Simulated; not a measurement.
# BiRb2NaF6, PBE: a self-consistent calculation at fixed positions

Program: an electronic-structure code (development build), plane waves with its own PAW datasets. The cell is strained, with displaced atoms. It was generated, and needn't be a real material.

## Input

Lengths are in Å, energies in eV and positions fractional. Keys for the starting density, mixing and convergence are left out.

```yaml
crystal:
  lattice:
    - [0.008533, 4.594751, 4.607551]
    - [4.599445, -0.009891, 4.625975]
    - [4.569467, 4.583196, 0.020088]
  atoms:
    - { symbol: Bi, position: [0.005799, 0.997711, 0.986519] }
    - { symbol: Rb, position: [0.253236, 0.239639, 0.267861] }
    - { symbol: Rb, position: [0.733988, 0.754534, 0.741493] }
    - { symbol: Na, position: [0.505863, 0.484516, 0.49185] }
    - { symbol: F, position: [0.762737, 0.230084, 0.248956] }
    - { symbol: F, position: [0.250853, 0.756037, 0.246222] }
    - { symbol: F, position: [0.238718, 0.765059, 0.757464] }
    - { symbol: F, position: [0.769076, 0.238975, 0.769807] }
    - { symbol: F, position: [0.235923, 0.254994, 0.750358] }
    - { symbol: F, position: [0.767365, 0.750245, 0.236338] }
kpoints:
  mp_grid: { grid: [4, 4, 4], shift: [0.5, 0.0, 0.5] }
magnetization:
  spin_polarized: false
scf:
  occupations: { method: fermi_dirac }
  lower_state_search: "off"
hamiltonian:
  pseudopotentials: { kind: paw }
  xc: pbe
basis:
  ecutwfc: 420
```

## Result

- Free energy: -25277.2525 eV per cell, -2527.7253 eV per atom (its zero depends on the PAW datasets)
- Energy extrapolated to zero smearing: -25277.2525 eV per cell
- Valence electrons: 84
- k-points at the start of the run: 32
- Spin: not polarised

Electrons near each atom are the smooth valence density's integral over a sphere (radii in Å: Bi 1.40, Rb 1.40, Na 1.40, F 0.96). The spheres may overlap, only waves up to 11 Å⁻¹ are summed, and the values aren't ionic charges.

| Atom | Electrons |
|---|---|
| Bi 1 | 12.81 |
| Rb 2 | 7.44 |
| Rb 3 | 7.44 |
| Na 4 | 8.32 |
| F 5 | 6.69 |
| F 6 | 6.68 |
| F 7 | 6.71 |
| F 8 | 6.72 |
| F 9 | 6.69 |
| F 10 | 6.69 |

Long-wave Fourier components of the smooth valence density, as its integral over the cell times exp(-iG·r), in electrons:

| h k l | d, Å | Re | Im |
|---|---|---|---|
| 0 1 0 | 5.327 | 6.32 | -0.51 |
| 1 1 1 | 5.311 | 7.36 | -0.34 |
| 1 0 0 | 5.298 | 5.94 | -0.26 |
| 0 0 1 | 5.280 | 4.45 | 0.46 |
| 1 1 0 | 4.607 | 19.1 | -0.63 |
| 1 0 1 | 4.594 | 19.3 | 2.01 |
| 0 1 1 | 4.580 | 19.0 | 2.25 |
| 1 2 1 | 3.262 | 13.0 | 1.52 |
| 2 1 1 | 3.253 | 13.2 | 2.96 |
| 0 1 -1 | 3.252 | 13.0 | 0.51 |
| 1 -1 0 | 3.251 | 13.1 | 0.03 |
| 1 1 2 | 3.236 | 12.9 | 5.01 |
| 1 0 -1 | 3.234 | 13.0 | -0.71 |
| 1 2 0 | 2.783 | 1.98 | -1.03 |

This state isn't known to be the ground state.
